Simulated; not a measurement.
# Re2N4F12Ca2Sb4O12, a composed functional: a self-consistent calculation at fixed positions

Program: an electronic-structure code (development build), plane waves with its own PAW datasets. The cell is a stack of two films. It was generated, and needn't be a real material.

## Input

Lengths are in Å, energies in eV and positions fractional. Keys for the starting density, mixing and convergence are left out.

```yaml
crystal:
  lattice:
    - [5.003956, -0.049857, -0.044251]
    - [0.055468, -5.571137, 0.073667]
    - [-0.178516, -0.267118, 19.556768]
  atoms:
    - { symbol: Re, position: [0.884032, 0.096699, 0.246208] }
    - { symbol: Re, position: [0.881444, 0.598563, 0.513667] }
    - { symbol: "N", position: [0.576624, 0.619779, 0.153364] }
    - { symbol: "N", position: [0.596008, 0.069021, 0.425419] }
    - { symbol: "N", position: [0.187724, 0.098545, 0.06927] }
    - { symbol: "N", position: [0.196956, 0.584966, 0.333582] }
    - { symbol: F, position: [0.10552, 0.585597, 0.061026] }
    - { symbol: F, position: [0.129211, 0.089009, 0.33221] }
    - { symbol: F, position: [0.104925, 0.344304, 0.205325] }
    - { symbol: F, position: [0.119449, 0.824902, 0.467531] }
    - { symbol: F, position: [0.111079, 0.849324, 0.198241] }
    - { symbol: F, position: [0.127266, 0.336974, 0.469847] }
    - { symbol: F, position: [0.657252, 0.822943, 0.020333] }
    - { symbol: F, position: [0.666484, 0.328382, 0.292606] }
    - { symbol: F, position: [0.666075, 0.36394, 0.01831] }
    - { symbol: F, position: [0.647848, 0.859691, 0.293398] }
    - { symbol: F, position: [0.653206, 0.104533, 0.162604] }
    - { symbol: F, position: [0.651076, 0.601823, 0.426075] }
    - { symbol: Ca, position: [0.541935, 0.542604, 0.659081] }
    - { symbol: Ca, position: [0.064279, 0.543509, 0.872784] }
    - { symbol: Sb, position: [0.065561, 0.029111, 0.586309] }
    - { symbol: Sb, position: [0.540207, 0.032735, 0.808897] }
    - { symbol: Sb, position: [0.03506, 0.017844, 0.738183] }
    - { symbol: Sb, position: [0.543357, 0.024167, 0.943973] }
    - { symbol: O, position: [0.941989, 0.837837, 0.6566] }
    - { symbol: O, position: [0.427624, 0.808764, 0.873983] }
    - { symbol: O, position: [0.372168, 0.821485, 0.739231] }
    - { symbol: O, position: [0.884766, 0.817924, 0.958996] }
    - { symbol: O, position: [0.388238, 0.833381, 0.578751] }
    - { symbol: O, position: [0.869, 0.828075, 0.800541] }
    - { symbol: O, position: [0.739743, 0.245291, 0.579505] }
    - { symbol: O, position: [0.260437, 0.248795, 0.78961] }
    - { symbol: O, position: [0.171142, 0.239092, 0.654458] }
    - { symbol: O, position: [0.68498, 0.242804, 0.878793] }
    - { symbol: O, position: [0.736218, 0.237542, 0.735666] }
    - { symbol: O, position: [0.228285, 0.248012, 0.954914] }
kpoints:
  mp_grid: { grid: [4, 3, 1], shift: [0.0, 0.0, 0.0] }
magnetization:
  spin_polarized: false
scf:
  occupations: { method: fermi_dirac, width: 0.0159 }
  lower_state_search: "off"
hamiltonian:
  pseudopotentials: { kind: paw }
  xc: { exchange: r2scan, correlation: pbe }
basis:
  ecutwfc: 500
```

## Result

- Free energy: -69420.3497 eV per cell, -1928.3430 eV per atom (its zero depends on the PAW datasets)
- Energy extrapolated to zero smearing: -69420.3265 eV per cell
- Valence electrons: 286
- k-points at the start of the run: 7
- Spin: not polarised

Electrons near each atom are the smooth valence density's integral over a sphere (radii in Å: Re 1.40, N 1.02, F 0.96, Ca 1.40, Sb 1.40, O 0.95). The spheres may overlap, only waves up to 11 Å⁻¹ are summed, and the values aren't ionic charges.

| Atom | Electrons |
|---|---|
| Re 1 | 13.55 |
| Re 2 | 13.17 |
| N 3 | 3.90 |
| N 4 | 3.97 |
| N 5 | 3.90 |
| N 6 | 3.94 |
| F 7 | 6.45 |
| F 8 | 6.62 |
| F 9 | 6.65 |
| F 10 | 6.68 |
| F 11 | 6.63 |
| F 12 | 6.63 |
| F 13 | 6.66 |
| F 14 | 6.66 |
| F 15 | 6.57 |
| F 16 | 6.64 |
| F 17 | 6.62 |
| F 18 | 6.60 |
| Ca 19 | 8.37 |
| Ca 20 | 8.37 |
| Sb 21 | 13.94 |
| Sb 22 | 14.43 |
| Sb 23 | 14.29 |
| Sb 24 | 13.85 |
| O 25 | 5.92 |
| O 26 | 5.91 |
| O 27 | 5.82 |
| O 28 | 5.51 |
| O 29 | 5.64 |
| O 30 | 5.94 |
| O 31 | 5.59 |
| O 32 | 5.88 |
| O 33 | 5.82 |
| O 34 | 5.85 |
| O 35 | 5.82 |
| O 36 | 5.53 |

Long-wave Fourier components of the smooth valence density, as its integral over the cell times exp(-iG·r), in electrons:

| h k l | d, Å | Re | Im |
|---|---|---|---|
| 0 0 1 | 19.549 | -0.65 | 31.7 |
| 0 0 2 | 9.774 | -12.9 | 4.69 |
| 0 0 3 | 6.516 | -5.23 | 22.0 |
| 0 1 0 | 5.569 | 48.8 | -6.44 |
| 0 1 1 | 5.394 | 6.92 | 12.9 |
| 0 1 -1 | 5.318 | 14.6 | -26.2 |
| 1 0 0 | 5.003 | 19.3 | 16.0 |
| 0 1 2 | 4.896 | -30.9 | 21.9 |
| 0 0 4 | 4.887 | 28.8 | -0.74 |
| 1 0 -1 | 4.868 | -37.9 | 14.8 |
| 1 0 1 | 4.825 | -18.4 | -2.82 |
| 0 1 -2 | 4.783 | -30.7 | 15.2 |
| 1 0 -2 | 4.487 | 2.64 | 22.8 |
| 1 0 2 | 4.420 | -8.47 | -20.5 |

This state isn't known to be the ground state.
